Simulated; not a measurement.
# Lu5Sb2Fe, r2SCAN: a self-consistent calculation at fixed positions

Program: an electronic-structure code (development build), plane waves with its own PAW datasets. The cell is a crystal's, with a point defect. It was generated, and needn't be a real material.

## Input

Lengths are in Å, energies in eV and positions fractional. Keys for the starting density, mixing and convergence are left out.

```yaml
crystal:
  lattice:
    - [8.25543, -0.272192, 0.127524]
    - [-4.36344, 7.065549, 0.086863]
    - [0.065688, 0.08959, 4.068246]
  atoms:
    - { symbol: Lu, position: [0.685572, 0.055572, 0.529129] }
    - { symbol: Lu, position: [0.379109, 0.354957, 0.550001] }
    - { symbol: Lu, position: [0.973845, 0.585529, 0.612058] }
    - { symbol: Sb, position: [0.311775, 0.642321, 0.94678] }
    - { symbol: Sb, position: [0.645277, 0.310475, 0.034534] }
    - { symbol: Lu, position: [0.183909, 0.978413, 0.054694] }
    - { symbol: Lu, position: [0.019078, 0.277345, 0.024343] }
    - { symbol: Fe, position: [0.985944, 0.971361, 0.507251] }
kpoints:
  mp_grid: { grid: [3, 3, 5], shift: [0.5, 0.0, 0.0] }
magnetization:
  spin_polarized: false
scf:
  occupations: { method: fermi_dirac }
  lower_state_search: "off"
hamiltonian:
  pseudopotentials: { kind: paw }
  xc: r2scan
basis:
  ecutwfc: 500
```

## Result

- Free energy: -91202.6116 eV per cell, -11400.3265 eV per atom (its zero depends on the PAW datasets)
- Energy extrapolated to zero smearing: -91202.4978 eV per cell
- Valence electrons: 171
- k-points at the start of the run: 23
- Spin: not polarised

Electrons near each atom are the smooth valence density's integral over a sphere (radii in Å: Lu 1.40, Sb 1.40, Fe 1.40). The spheres may overlap, only waves up to 11 Å⁻¹ are summed, and the values aren't ionic charges.

| Atom | Electrons |
|---|---|
| Lu 1 | 22.81 |
| Lu 2 | 22.77 |
| Lu 3 | 22.83 |
| Sb 4 | 13.28 |
| Sb 5 | 13.32 |
| Lu 6 | 23.01 |
| Lu 7 | 23.03 |
| Fe 8 | 15.57 |

Long-wave Fourier components of the smooth valence density, as its integral over the cell times exp(-iG·r), in electrons:

| h k l | d, Å | Re | Im |
|---|---|---|---|
| 1 -1 0 | 7.298 | -3.77 | -1.86 |
| 0 1 0 | 6.913 | 8.06 | -33.0 |
| 1 0 0 | 6.874 | 30.8 | -15.2 |
| 1 -2 0 | 4.144 | -2.72 | 13.8 |
| 2 -1 0 | 4.119 | -15.8 | -35.1 |
| 0 0 1 | 4.064 | -7.03 | 14.7 |
| 1 1 0 | 3.910 | 16.7 | 19.9 |
| 2 -2 0 | 3.649 | -13.0 | -20.1 |
| 1 0 1 | 3.579 | 6.83 | -25.8 |
| 0 1 1 | 3.575 | -9.06 | -24.0 |
| 1 -1 1 | 3.559 | -13.9 | -6.47 |
| 1 -1 -1 | 3.541 | -10.4 | 8.65 |
| 0 2 0 | 3.456 | 20.7 | 2.36 |
| 2 0 0 | 3.437 | 13.7 | -7.59 |

This state isn't known to be the ground state.
